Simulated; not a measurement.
# Pb2C2Br2, r2SCAN: a self-consistent calculation at fixed positions

Program: an electronic-structure code (development build), plane waves with its own PAW datasets. The cell is a known structure type with other elements put in, then strained and with its atoms displaced. It was generated, and needn't be a real material.

## Input

Lengths are in Å, energies in eV and positions fractional. Keys for the starting density, mixing and convergence are left out.

```yaml
crystal:
  lattice:
    - [4.021648, -0.017351, -0.027837]
    - [-0.017351, 4.031673, 0.036912]
    - [-0.050546, 0.067025, 7.235372]
  atoms:
    - { symbol: Pb, position: [7.0e-06, 0.496471, 0.194585] }
    - { symbol: Pb, position: [0.503541, 0.998027, 0.809636] }
    - { symbol: C, position: [0.996757, 0.002897, 0.995693] }
    - { symbol: C, position: [0.499464, 0.496137, 0.997618] }
    - { symbol: Br, position: [0.996641, 0.506102, 0.643086] }
    - { symbol: Br, position: [0.493764, 0.004658, 0.347557] }
kpoints:
  mp_grid: { grid: [5, 5, 3], shift: [0.0, 0.5, 0.5] }
magnetization:
  spin_polarized: false
scf:
  occupations: { method: fermi_dirac }
  lower_state_search: "off"
hamiltonian:
  pseudopotentials: { kind: paw }
  xc: r2scan
basis:
  ecutwfc: 500
```

## Result

- Free energy: -29922.6437 eV per cell, -4987.1073 eV per atom (its zero depends on the PAW datasets)
- Energy extrapolated to zero smearing: -29922.5621 eV per cell
- Valence electrons: 50
- k-points at the start of the run: 38
- Spin: not polarised

Electrons near each atom are the smooth valence density's integral over a sphere (radii in Å: Pb 1.40, C 1.06, Br 1.40). The spheres may overlap, only waves up to 11 Å⁻¹ are summed, and the values aren't ionic charges.

| Atom | Electrons |
|---|---|
| Pb 1 | 11.97 |
| Pb 2 | 12.00 |
| C 3 | 3.35 |
| C 4 | 3.35 |
| Br 5 | 6.11 |
| Br 6 | 6.12 |

Long-wave Fourier components of the smooth valence density, as its integral over the cell times exp(-iG·r), in electrons:

| h k l | d, Å | Re | Im |
|---|---|---|---|
| 0 0 1 | 7.234 | 8.70 | -0.17 |
| 0 1 0 | 4.031 | 0.00 | -0.18 |
| 1 0 0 | 4.021 | 0.01 | 0.18 |
| 0 0 2 | 3.617 | -9.92 | 0.44 |
| 0 1 1 | 3.549 | -0.09 | 10.1 |
| 1 0 -1 | 3.535 | -0.03 | 10.3 |
| 1 0 1 | 3.494 | -0.74 | -9.93 |
| 0 1 -1 | 3.494 | 0.86 | -10.3 |
| 1 -1 0 | 2.859 | -15.0 | 0.10 |
| 1 1 0 | 2.835 | -14.9 | 0.00 |
| 0 1 2 | 2.717 | -0.03 | 13.4 |
| 1 0 -2 | 2.708 | 0.00 | 13.2 |
| 1 -1 -1 | 2.680 | 2.11 | 0.11 |
| 1 0 2 | 2.671 | 0.05 | -13.0 |

This state isn't known to be the ground state.
